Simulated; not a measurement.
# Sr2Au2Bi2, PBE: a self-consistent calculation at fixed positions

Program: an electronic-structure code (development build), plane waves with its own PAW datasets. The cell matches entry 1510602 of the Crystallography Open Database, at 0.995 times its volume per atom.

## Input

Lengths are in Å, energies in eV and positions fractional. Keys for the starting density, mixing and convergence are left out.

```yaml
crystal:
  lattice:
    - [2.393652, 4.145924, 0.0]
    - [-2.393652, 4.145924, 0.0]
    - [0.0, 0.0, 8.663072]
  atoms:
    - { symbol: Sr, position: [0.3333, 0.3334, 0.25] }
    - { symbol: Sr, position: [0.6666, 0.6667, 0.75] }
    - { symbol: Au, position: [0.0, 0.0, 0.0] }
    - { symbol: Au, position: [0.0, 0.0, 0.5] }
    - { symbol: Bi, position: [0.3333, 0.3334, 0.75] }
    - { symbol: Bi, position: [0.6666, 0.6667, 0.25] }
kpoints:
  mp_grid: { grid: [4, 4, 2], shift: [0.0, 0.0, 0.0] }
magnetization:
  spin_polarized: false
scf:
  occupations: { method: methfessel_paxton, width: 0.0312 }
  lower_state_search: "off"
hamiltonian:
  pseudopotentials: { kind: paw }
  xc: pbe
basis:
  ecutwfc: 420
```

## Result

- Free energy: -58178.3271 eV per cell, -9696.3878 eV per atom (its zero depends on the PAW datasets)
- Energy extrapolated to zero smearing: -58178.3265 eV per cell
- Valence electrons: 88
- k-points at the start of the run: 14
- Spin: not polarised

Electrons near each atom are the smooth valence density's integral over a sphere (radii in Å: Sr 1.40, Au 1.40, Bi 1.40). The spheres may overlap, only waves up to 11 Å⁻¹ are summed, and the values aren't ionic charges.

| Atom | Electrons |
|---|---|
| Sr 1 | 8.30 |
| Sr 2 | 8.30 |
| Au 3 | 17.67 |
| Au 4 | 17.67 |
| Bi 5 | 13.03 |
| Bi 6 | 13.03 |

Long-wave Fourier components of the smooth valence density, as its integral over the cell times exp(-iG·r), in electrons:

| h k l | d, Å | Re | Im |
|---|---|---|---|
| 0 0 2 | 4.332 | -4.81 | 0.00 |
| 1 0 0 | 4.146 | 12.6 | -0.01 |
| 0 1 0 | 4.146 | 12.6 | 0.01 |
| 1 1 0 | 4.146 | 12.6 | 0.00 |
| 0 1 1 | 3.740 | 6.80 | 0.00 |
| 0 1 -1 | 3.740 | -6.80 | 0.00 |
| 1 0 1 | 3.740 | 6.80 | 0.00 |
| 1 0 -1 | 3.740 | -6.80 | 0.00 |
| 1 1 1 | 3.740 | -6.81 | 0.00 |
| 1 1 -1 | 3.740 | 6.81 | 0.00 |
| 1 0 2 | 2.995 | 35.9 | 0.00 |
| 1 0 -2 | 2.995 | 35.9 | 0.00 |
| 0 1 2 | 2.995 | 35.9 | 0.00 |
| 0 1 -2 | 2.995 | 35.9 | 0.00 |

This state isn't known to be the ground state.
